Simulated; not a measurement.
# Al2K2O4, PBE: a self-consistent calculation at fixed positions

Program: an electronic-structure code (development build), plane waves with its own PAW datasets. The cell is strained, with displaced atoms. It was generated, and needn't be a real material.

## Input

Lengths are in Å, energies in eV and positions fractional. Keys for the starting density, mixing and convergence are left out.

```yaml
crystal:
  lattice:
    - [8.5e-05, 3.989673, 4.012875]
    - [3.99982, -0.00752, 4.02048]
    - [4.003691, 4.00115, -0.011392]
  atoms:
    - { symbol: Al, position: [0.123672, 0.128914, 0.118161] }
    - { symbol: Al, position: [0.865463, 0.88525, 0.858417] }
    - { symbol: K, position: [0.33953, 0.37539, 0.395215] }
    - { symbol: K, position: [0.678749, 0.613636, 0.584803] }
    - { symbol: O, position: [0.054248, 0.994616, 0.971558] }
    - { symbol: O, position: [0.48165, 0.989632, 0.006991] }
    - { symbol: O, position: [0.007857, 0.989772, 0.504743] }
    - { symbol: O, position: [0.019652, 0.471559, 0.980419] }
kpoints:
  mp_grid: { grid: [4, 4, 4], shift: [0.0, 0.0, 0.0] }
magnetization:
  spin_polarized: false
scf:
  occupations: { method: fermi_dirac }
  lower_state_search: "off"
hamiltonian:
  pseudopotentials: { kind: paw }
  xc: pbe
basis:
  ecutwfc: 420
```

## Result

- Free energy: -6428.7717 eV per cell, -803.5965 eV per atom (its zero depends on the PAW datasets)
- Energy extrapolated to zero smearing: -6428.7717 eV per cell
- Valence electrons: 48
- k-points at the start of the run: 36
- Spin: not polarised

Electrons near each atom are the smooth valence density's integral over a sphere (radii in Å: Al 1.40, K 1.40, O 0.95). The spheres may overlap, only waves up to 11 Å⁻¹ are summed, and the values aren't ionic charges.

| Atom | Electrons |
|---|---|
| Al 1 | 5.89 |
| Al 2 | 4.07 |
| K 3 | 7.81 |
| K 4 | 7.81 |
| O 5 | 5.80 |
| O 6 | 5.84 |
| O 7 | 5.85 |
| O 8 | 5.83 |

Long-wave Fourier components of the smooth valence density, as the integral over the cell of the density times exp(-iG·r), in electrons:

| h k l | d, Å | Re | Im |
|---|---|---|---|
| 0 0 1 | 4.638 | 1.82 | 1.03 |
| 0 1 0 | 4.632 | 3.32 | -0.52 |
| 1 1 1 | 4.620 | -3.03 | -2.13 |
| 1 0 0 | 4.620 | 6.21 | -3.08 |
| 1 1 0 | 4.022 | -3.19 | -2.75 |
| 0 1 1 | 4.002 | 2.90 | -0.27 |
| 1 0 1 | 3.999 | -1.26 | -0.85 |
| 0 1 -1 | 2.843 | 10.0 | -1.23 |
| 1 0 -1 | 2.838 | 8.39 | -4.98 |
| 1 2 1 | 2.836 | -10.4 | -0.66 |
| 1 1 2 | 2.830 | -9.79 | -2.80 |
| 2 1 1 | 2.829 | -10.2 | -0.81 |
| 1 -1 0 | 2.827 | 9.47 | -1.74 |
| 1 1 -1 | 2.427 | -10.7 | -2.41 |

This state isn't known to be the ground state.
